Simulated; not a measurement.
# VZnZr2O6, a composed functional +U: a self-consistent calculation at fixed positions

Program: an electronic-structure code (development build), plane waves with its own PAW datasets. The cell is a known structure type with other elements put in, at an estimated volume. It was generated, and needn't be a real material.

## Input

Lengths are in Å, energies in eV and positions fractional. Keys for the starting density, mixing and convergence are left out.

```yaml
crystal:
  lattice:
    - [0.0, 3.70305136, 3.70305136]
    - [3.70305136, 0.0, 3.70305136]
    - [3.70305136, 3.70305136, 0.0]
  atoms:
    - { symbol: V, position: [0.0, 0.0, 0.0], spin: 2.0 }
    - { symbol: Zn, position: [0.5, 0.5, 0.5] }
    - { symbol: Zr, position: [0.25, 0.25, 0.25] }
    - { symbol: Zr, position: [0.75, 0.75, 0.75] }
    - { symbol: O, position: [0.75, 0.25, 0.25] }
    - { symbol: O, position: [0.25, 0.75, 0.25] }
    - { symbol: O, position: [0.25, 0.75, 0.75] }
    - { symbol: O, position: [0.75, 0.25, 0.75] }
    - { symbol: O, position: [0.25, 0.25, 0.75] }
    - { symbol: O, position: [0.75, 0.75, 0.25] }
kpoints:
  mp_grid: { grid: [4, 4, 4], shift: [0.0, 0.0, 0.0] }
magnetization:
  spin_polarized: true
scf:
  occupations: { method: fermi_dirac, width: 0.0297 }
hamiltonian:
  pseudopotentials: { kind: paw }
  xc:
    exchange: { pbe: { weight: 1.0, kappa: 0.785, mu: 0.1339 } }
    correlation: { lyp: 1.0 }
  hubbard:
    projectors: all-electron-ortho-atomic
    sites:
      - { species: V, l: d, u_eff: 2.98 }
      - { species: O, l: p, u_eff: 2.18 }
basis:
  ecutwfc: 420
```

## Result

- Free energy: -17781.0958 eV per cell, -1778.1096 eV per atom (its zero depends on the PAW datasets)
- Energy extrapolated to zero smearing: -17781.0914 eV per cell
- Valence electrons: 85
- k-points at the start of the run: 36 (the crystal's symmetry wasn't imposed)
- Spin: collinear
- Total spin moment of the cell: about 1.9 μB

Electrons near each atom are the smooth valence density's integral over a sphere (radii in Å: V 1.40, Zn 1.40, Zr 1.40, O 0.95). The spheres may overlap, only waves up to 11 Å⁻¹ are summed, and the values aren't ionic charges. The spin moments are the program's own, from other spheres that don't overlap.

| Atom | Electrons | Spin moment, μB |
|---|---|---|
| V 1 | 14.54 | 1.15 |
| Zn 2 | 13.75 | 0.00 |
| Zr 3 | 9.58 | 0.13 |
| Zr 4 | 9.58 | 0.13 |
| O 5 | 5.81 | -0.01 |
| O 6 | 5.81 | -0.01 |
| O 7 | 5.81 | -0.01 |
| O 8 | 5.81 | -0.01 |
| O 9 | 5.81 | -0.01 |
| O 10 | 5.81 | -0.01 |

Long-wave Fourier components of the smooth valence density, as its integral over the cell times exp(-iG·r), in electrons:

| h k l | d, Å | Re | Im |
|---|---|---|---|
| 0 0 1 | 4.276 | 0.26 | 0.00 |
| 0 1 0 | 4.276 | 0.24 | 0.00 |
| 1 0 0 | 4.276 | 0.24 | 0.00 |
| 1 1 1 | 4.276 | 0.24 | 0.00 |
| 0 1 1 | 3.703 | 14.6 | 0.00 |
| 1 0 1 | 3.703 | 14.6 | 0.00 |
| 1 1 0 | 3.703 | 14.6 | 0.00 |
| 0 1 -1 | 2.619 | 16.9 | 0.00 |
| 1 0 -1 | 2.619 | 16.9 | 0.00 |
| 1 1 2 | 2.619 | 16.9 | 0.00 |
| 1 2 1 | 2.619 | 16.8 | 0.00 |
| 1 -1 0 | 2.619 | 16.8 | 0.00 |
| 2 1 1 | 2.619 | 16.8 | 0.00 |
| 0 1 2 | 2.233 | -0.56 | 0.00 |

This state isn't known to be the ground state.
